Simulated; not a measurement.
# Cd2F2O2H2, a composed functional: a self-consistent calculation at fixed positions

Program: an electronic-structure code (development build), plane waves with its own PAW datasets. The cell is a known structure type with other elements put in, at an estimated volume, with no exact symmetry. It was generated, and needn't be a real material.

## Input

Lengths are in Å, energies in eV and positions fractional. Keys for the starting density, mixing and convergence are left out.

```yaml
crystal:
  lattice:
    - [1.68580164, 2.92955315, 0.07044776]
    - [-1.65696898, 2.91290752, 0.06055942]
    - [0.02774813, 0.21223846, 9.55876574]
  atoms:
    - { symbol: Cd, position: [0.359811, 0.317227, 0.995771] }
    - { symbol: Cd, position: [0.629543, 0.683128, 0.500752] }
    - { symbol: F, position: [0.336944, 0.340151, 0.337504] }
    - { symbol: F, position: [0.635162, 0.696014, 0.838759] }
    - { symbol: O, position: [0.0273, 0.985093, 0.096134] }
    - { symbol: O, position: [0.0145, 0.033768, 0.603784] }
    - { symbol: H, position: [0.991025, 0.057419, 0.995524] }
    - { symbol: H, position: [0.012907, 0.984001, 0.506301] }
kpoints:
  mp_grid: { grid: [6, 6, 2], shift: [0.5, 0.5, 0.0] }
magnetization:
  spin_polarized: false
scf:
  occupations: { method: methfessel_paxton, width: 0.0299 }
  lower_state_search: "off"
hamiltonian:
  pseudopotentials: { kind: paw }
  xc: { exchange: { b88: 0.85, slater: 0.15 }, correlation: pbe }
basis:
  ecutwfc: 420
```

## Result

- Free energy: -19254.0765 eV per cell, -2406.7596 eV per atom (its zero depends on the PAW datasets)
- Energy extrapolated to zero smearing: -19254.0765 eV per cell
- Valence electrons: 68
- k-points at the start of the run: 36
- Spin: not polarised

Electrons near each atom are the smooth valence density's integral over a sphere (radii in Å: Cd 1.40, F 0.96, O 0.95, H 0.66). The spheres may overlap, only waves up to 11 Å⁻¹ are summed, and the values aren't ionic charges.

| Atom | Electrons |
|---|---|
| Cd 1 | 18.92 |
| Cd 2 | 18.94 |
| F 3 | 6.60 |
| F 4 | 6.62 |
| O 5 | 5.82 |
| O 6 | 5.86 |
| H 7 | 1.12 |
| H 8 | 1.19 |

Long-wave Fourier components of the smooth valence density, as its integral over the cell times exp(-iG·r), in electrons:

| h k l | d, Å | Re | Im |
|---|---|---|---|
| 0 0 1 | 9.552 | 0.21 | 0.85 |
| 0 0 2 | 4.776 | 32.2 | 1.90 |
| 0 0 3 | 3.184 | 0.63 | 1.36 |
| 1 1 0 | 2.919 | -6.35 | -2.03 |
| 1 0 0 | 2.913 | -14.1 | -2.30 |
| 0 1 0 | 2.889 | -5.77 | -0.10 |
| 1 1 1 | 2.827 | 7.64 | 18.8 |
| 1 0 1 | 2.808 | -6.85 | -15.6 |
| 0 1 1 | 2.778 | -6.30 | -16.6 |
| 1 0 -1 | 2.765 | 7.39 | -14.2 |
| 1 1 -1 | 2.757 | -8.81 | 19.1 |
| 0 1 -1 | 2.752 | 7.60 | -18.3 |
| 1 1 2 | 2.542 | -6.61 | -12.7 |
| 1 0 2 | 2.517 | -9.68 | -13.5 |

This state isn't known to be the ground state.
